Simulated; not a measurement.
# Li2Be2B2O6Pr2Co2AlC, PBE: a self-consistent calculation at fixed positions

Program: an electronic-structure code (development build), plane waves with its own PAW datasets. The cell is a stack of two films. It was generated, and needn't be a real material.

## Input

Lengths are in Å, energies in eV and positions fractional. Keys for the starting density, mixing and convergence are left out.

```yaml
crystal:
  lattice:
    - [4.351636, 0.096192, 0.038534]
    - [2.217166, 5.496263, -0.078856]
    - [0.084384, -0.173372, 9.749815]
  atoms:
    - { symbol: Li, position: [0.774465, 0.31478, 0.125119] }
    - { symbol: Li, position: [0.754106, 0.046015, 0.338979] }
    - { symbol: Be, position: [0.649837, 0.529905, 0.369597] }
    - { symbol: Be, position: [0.859236, 0.785582, 0.05339] }
    - { symbol: B, position: [0.162455, 0.462573, 0.243995] }
    - { symbol: B, position: [0.375585, 0.880317, 0.198493] }
    - { symbol: O, position: [0.470143, 0.409921, 0.2711] }
    - { symbol: O, position: [0.045735, 0.920122, 0.165677] }
    - { symbol: O, position: [0.045511, 0.444171, 0.370388] }
    - { symbol: O, position: [0.516445, 0.869111, 0.061106] }
    - { symbol: O, position: [0.430294, 0.846126, 0.333572] }
    - { symbol: O, position: [0.078164, 0.459205, 0.094664] }
    - { symbol: Pr, position: [0.981576, 0.473717, 0.843671] }
    - { symbol: Pr, position: [0.746845, 0.916457, 0.656605] }
    - { symbol: Co, position: [0.28272, 0.908163, 0.883473] }
    - { symbol: Co, position: [0.4396, 0.523211, 0.626585] }
    - { symbol: Al, position: [0.034219, 0.402164, 0.516196] }
    - { symbol: C, position: [0.332515, 0.725561, 0.746619] }
kpoints:
  mp_grid: { grid: [5, 4, 2], shift: [0.5, 0.5, 0.5] }
magnetization:
  spin_polarized: false
scf:
  occupations: { method: fermi_dirac }
  lower_state_search: "off"
hamiltonian:
  pseudopotentials: { kind: paw }
  xc: pbe
basis:
  ecutwfc: 420
```

## Result

- Free energy: -29224.3783 eV per cell, -1623.5766 eV per atom (its zero depends on the PAW datasets)
- Energy extrapolated to zero smearing: -29223.8891 eV per cell
- Valence electrons: 119
- k-points at the start of the run: 20
- Spin: not polarised

Electrons near each atom are the smooth valence density's integral over a sphere (radii in Å: Li 1.40, Be 1.31, B 1.15, O 0.95, Pr 1.40, Co 1.39, Al 1.40, C 1.06). The spheres may overlap, only waves up to 11 Å⁻¹ are summed, and the values aren't ionic charges.

| Atom | Electrons |
|---|---|
| Li 1 | 3.58 |
| Li 2 | 2.91 |
| Be 3 | 3.91 |
| Be 4 | 4.26 |
| B 5 | 5.42 |
| B 6 | 5.06 |
| O 7 | 6.08 |
| O 8 | 5.89 |
| O 9 | 6.21 |
| O 10 | 5.99 |
| O 11 | 5.87 |
| O 12 | 5.78 |
| Pr 13 | 10.52 |
| Pr 14 | 10.48 |
| Co 15 | 17.24 |
| Co 16 | 17.52 |
| Al 17 | 4.26 |
| C 18 | 4.51 |

Long-wave Fourier components of the smooth valence density, as its integral over the cell times exp(-iG·r), in electrons:

| h k l | d, Å | Re | Im |
|---|---|---|---|
| 0 0 1 | 9.744 | 5.46 | 9.58 |
| 0 1 0 | 5.443 | -9.15 | 21.0 |
| 0 0 2 | 4.872 | -16.3 | -3.88 |
| 0 1 -1 | 4.827 | 26.5 | 6.35 |
| 0 1 1 | 4.680 | 4.82 | 4.81 |
| 1 1 0 | 4.082 | 4.27 | -9.57 |
| 1 0 0 | 3.998 | -9.22 | -18.2 |
| 1 1 1 | 3.770 | -5.06 | -9.99 |
| 1 1 -1 | 3.761 | -11.6 | -22.7 |
| 1 0 1 | 3.739 | 15.9 | -15.3 |
| 0 1 -2 | 3.697 | 1.91 | -11.0 |
| 1 0 -1 | 3.661 | 8.07 | -3.85 |
| 0 1 2 | 3.567 | 3.25 | 8.01 |
| 0 0 3 | 3.248 | 7.55 | 11.5 |

This state isn't known to be the ground state.
